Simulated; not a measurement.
# Nd2H2O6, r2SCAN +U: a self-consistent calculation at fixed positions

Program: an electronic-structure code (development build), plane waves with its own PAW datasets. The cell is a known structure type with other elements put in, at an estimated volume. It was generated, and needn't be a real material.

## Input

Lengths are in Å, energies in eV and positions fractional. Keys for the starting density, mixing and convergence are left out.

```yaml
crystal:
  lattice:
    - [5.1611463, 0.0, 0.0]
    - [-2.58057315, 4.46968796, 0.0]
    - [-2.58057315, 1.48989565, 5.88222803]
  atoms:
    - { symbol: Nd, position: [0.0, 0.0, 0.0], spin: 3.0 }
    - { symbol: Nd, position: [0.5, 0.5, 0.5], spin: 3.0 }
    - { symbol: H, position: [0.25, 0.75, 0.75], spin: 0.0 }
    - { symbol: H, position: [0.75, 0.25, 0.25], spin: 0.0 }
    - { symbol: O, position: [0.5078, 0.75, 0.75], spin: 0.0 }
    - { symbol: O, position: [0.25, 0.0078, 0.75], spin: 0.0 }
    - { symbol: O, position: [0.9922, 0.4922, 0.75], spin: 0.0 }
    - { symbol: O, position: [0.4922, 0.25, 0.25], spin: 0.0 }
    - { symbol: O, position: [0.75, 0.9922, 0.25], spin: 0.0 }
    - { symbol: O, position: [0.0078, 0.5078, 0.25], spin: 0.0 }
kpoints:
  mp_grid: { grid: [4, 4, 3], shift: [0.0, 0.0, 0.0] }
magnetization:
  spin_polarized: true
scf:
  occupations: { method: gaussian, width: 0.2774 }
hamiltonian:
  pseudopotentials: { kind: paw }
  xc: r2scan
  hubbard:
    projectors: all-electron-ortho-atomic
    sites: [{ species: Nd, l: f, u: 8.0, j: 0.54 }]
total_charge: 2
basis:
  ecutwfc: 500
```

## Result

- Free energy: -18144.1536 eV per cell, -1814.4154 eV per atom (its zero depends on the PAW datasets)
- Energy extrapolated to zero smearing: -18144.1037 eV per cell
- Valence electrons: 64
- k-points at the start of the run: 17
- Spin: collinear
- Total spin moment of the cell: about 0.0 μB

Electrons near each atom are the smooth valence density's integral over a sphere (radii in Å: Nd 1.40, H 0.66, O 0.95). The spheres may overlap, only waves up to 11 Å⁻¹ are summed, and the values aren't ionic charges. The spin moments are the program's own, from other spheres that don't overlap.

| Atom | Electrons | Spin moment, μB |
|---|---|---|
| Nd 1 | 11.18 | 2.90 |
| Nd 2 | 11.18 | 2.90 |
| H 3 | 0.68 | 0.02 |
| H 4 | 0.68 | 0.02 |
| O 5 | 5.41 | -0.65 |
| O 6 | 5.41 | -0.65 |
| O 7 | 5.41 | -0.65 |
| O 8 | 5.41 | -0.65 |
| O 9 | 5.41 | -0.65 |
| O 10 | 5.41 | -0.65 |

Long-wave Fourier components of the smooth valence density, as its integral over the cell times exp(-iG·r), in electrons:

| h k l | d, Å | Re | Im |
|---|---|---|---|
| 0 1 1 | 3.987 | 6.69 | 0.00 |
| 1 0 -1 | 3.987 | 6.69 | 0.00 |
| 1 -1 0 | 3.987 | 6.69 | 0.00 |
| 0 1 -1 | 3.140 | 22.8 | 0.00 |
| 1 -1 -2 | 3.140 | 22.8 | 0.00 |
| 1 0 1 | 3.140 | 22.8 | 0.00 |
| 0 0 2 | 2.941 | -13.8 | 0.00 |
| 1 1 0 | 2.581 | 2.70 | 0.00 |
| 1 -2 -1 | 2.581 | 2.70 | 0.00 |
| 2 -1 -1 | 2.581 | 2.70 | 0.00 |
| 1 1 1 | 2.363 | 15.3 | 0.00 |
| 1 1 -1 | 2.363 | -15.3 | 0.00 |
| 1 -2 0 | 2.363 | 15.3 | 0.00 |
| 1 -2 -2 | 2.363 | -15.3 | 0.00 |

A later search on this cell and these settings reached a lower state, so the state above isn't the ground state. An open f shell has many self-consistent states, and a run often ends in a higher one.
